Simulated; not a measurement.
# O16Ag8Al8Mg, PBE: a self-consistent calculation at fixed positions

Program: an electronic-structure code (development build), plane waves with its own PAW datasets. The cell is a crystal's, with a point defect. It was generated, and needn't be a real material.

## Input

Lengths are in Å, energies in eV and positions fractional. Keys for the starting density, mixing and convergence are left out.

```yaml
crystal:
  lattice:
    - [5.612869, -0.054567, -0.085584]
    - [-0.070137, 7.071097, 0.166674]
    - [-0.169418, 0.256695, 11.06105]
  atoms:
    - { symbol: O, position: [0.106881, 0.666667, 0.214884] }
    - { symbol: O, position: [0.125064, 0.677835, 0.72561] }
    - { symbol: O, position: [0.870139, 0.328829, 0.464527] }
    - { symbol: O, position: [0.881729, 0.351211, 0.973228] }
    - { symbol: O, position: [0.378877, 0.168761, 0.457415] }
    - { symbol: O, position: [0.359565, 0.182518, 0.968949] }
    - { symbol: O, position: [0.648051, 0.802689, 0.210199] }
    - { symbol: O, position: [0.638466, 0.83237, 0.713558] }
    - { symbol: O, position: [0.031056, 0.068137, 0.15551] }
    - { symbol: O, position: [0.038826, 0.061689, 0.663662] }
    - { symbol: O, position: [0.952009, 0.924057, 0.413889] }
    - { symbol: O, position: [0.972755, 0.923494, 0.902143] }
    - { symbol: O, position: [0.464815, 0.580017, 0.41097] }
    - { symbol: O, position: [0.475002, 0.574795, 0.918686] }
    - { symbol: O, position: [0.517235, 0.4142, 0.164066] }
    - { symbol: O, position: [0.567995, 0.442572, 0.6614] }
    - { symbol: Ag, position: [0.027624, 0.607289, 0.494442] }
    - { symbol: Ag, position: [0.080962, 0.63783, 0.99022] }
    - { symbol: Ag, position: [0.942343, 0.379129, 0.242247] }
    - { symbol: Ag, position: [0.941571, 0.382026, 0.750413] }
    - { symbol: Ag, position: [0.471998, 0.10767, 0.253371] }
    - { symbol: Ag, position: [0.424008, 0.116039, 0.754233] }
    - { symbol: Ag, position: [0.564607, 0.869306, 0.496537] }
    - { symbol: Ag, position: [0.561042, 0.884897, 0.995198] }
    - { symbol: Al, position: [0.055083, 0.130634, 0.993259] }
    - { symbol: Al, position: [0.050916, 0.132153, 0.506514] }
    - { symbol: Al, position: [0.921887, 0.879866, 0.244627] }
    - { symbol: Al, position: [0.931375, 0.869767, 0.758137] }
    - { symbol: Al, position: [0.411619, 0.617449, 0.246769] }
    - { symbol: Al, position: [0.433184, 0.635095, 0.740036] }
    - { symbol: Al, position: [0.546772, 0.38036, 0.0153] }
    - { symbol: Al, position: [0.564138, 0.36326, 0.501574] }
    - { symbol: Mg, position: [0.72056, 0.147448, 0.100756] }
kpoints:
  mp_grid: { grid: [3, 3, 2], shift: [0.0, 0.0, 0.5] }
magnetization:
  spin_polarized: false
scf:
  occupations: { method: fermi_dirac, width: 0.0457 }
  lower_state_search: "off"
hamiltonian:
  pseudopotentials: { kind: paw }
  xc: pbe
basis:
  ecutwfc: 420
```

## Result

- Free energy: -76040.4858 eV per cell, -2304.2571 eV per atom (its zero depends on the PAW datasets)
- Energy extrapolated to zero smearing: -76040.4735 eV per cell
- Valence electrons: 282
- k-points at the start of the run: 9
- Spin: not polarised

Electrons near each atom are the smooth valence density's integral over a sphere (radii in Å: O 0.95, Ag 1.40, Al 1.40, Mg 1.40). The spheres may overlap, only waves up to 11 Å⁻¹ are summed, and the values aren't ionic charges.

| Atom | Electrons |
|---|---|
| O 1 | 5.75 |
| O 2 | 5.77 |
| O 3 | 5.79 |
| O 4 | 5.70 |
| O 5 | 5.72 |
| O 6 | 5.77 |
| O 7 | 5.80 |
| O 8 | 5.79 |
| O 9 | 5.85 |
| O 10 | 5.77 |
| O 11 | 5.68 |
| O 12 | 5.81 |
| O 13 | 5.71 |
| O 14 | 5.72 |
| O 15 | 5.81 |
| O 16 | 5.71 |
| Ag 17 | 17.92 |
| Ag 18 | 17.95 |
| Ag 19 | 17.97 |
| Ag 20 | 17.91 |
| Ag 21 | 18.05 |
| Ag 22 | 17.87 |
| Ag 23 | 17.92 |
| Ag 24 | 17.99 |
| Al 25 | 3.79 |
| Al 26 | 3.51 |
| Al 27 | 4.20 |
| Al 28 | 4.68 |
| Al 29 | 3.55 |
| Al 30 | 3.51 |
| Al 31 | 4.31 |
| Al 32 | 3.61 |
| Mg 33 | 10.26 |

Long-wave Fourier components of the smooth valence density, as its integral over the cell times exp(-iG·r), in electrons:

| h k l | d, Å | Re | Im |
|---|---|---|---|
| 0 0 1 | 11.048 | 9.53 | -5.38 |
| 0 1 0 | 7.064 | 5.21 | -3.39 |
| 0 1 1 | 6.081 | -0.06 | -7.71 |
| 0 1 -1 | 5.830 | 11.5 | -2.94 |
| 1 0 0 | 5.610 | 0.42 | 13.8 |
| 0 0 2 | 5.524 | 2.54 | -3.94 |
| 1 0 -1 | 5.064 | -11.1 | -4.23 |
| 1 0 1 | 4.943 | 8.00 | 3.03 |
| 0 1 2 | 4.453 | -11.2 | 46.0 |
| 1 -1 0 | 4.434 | -60.5 | 2.55 |
| 1 1 0 | 4.354 | -50.9 | 5.32 |
| 0 1 -2 | 4.257 | 10.5 | 52.0 |
| 1 -1 -1 | 4.192 | -13.2 | -3.54 |
| 1 1 1 | 4.058 | 17.9 | 5.67 |

This state isn't known to be the ground state.
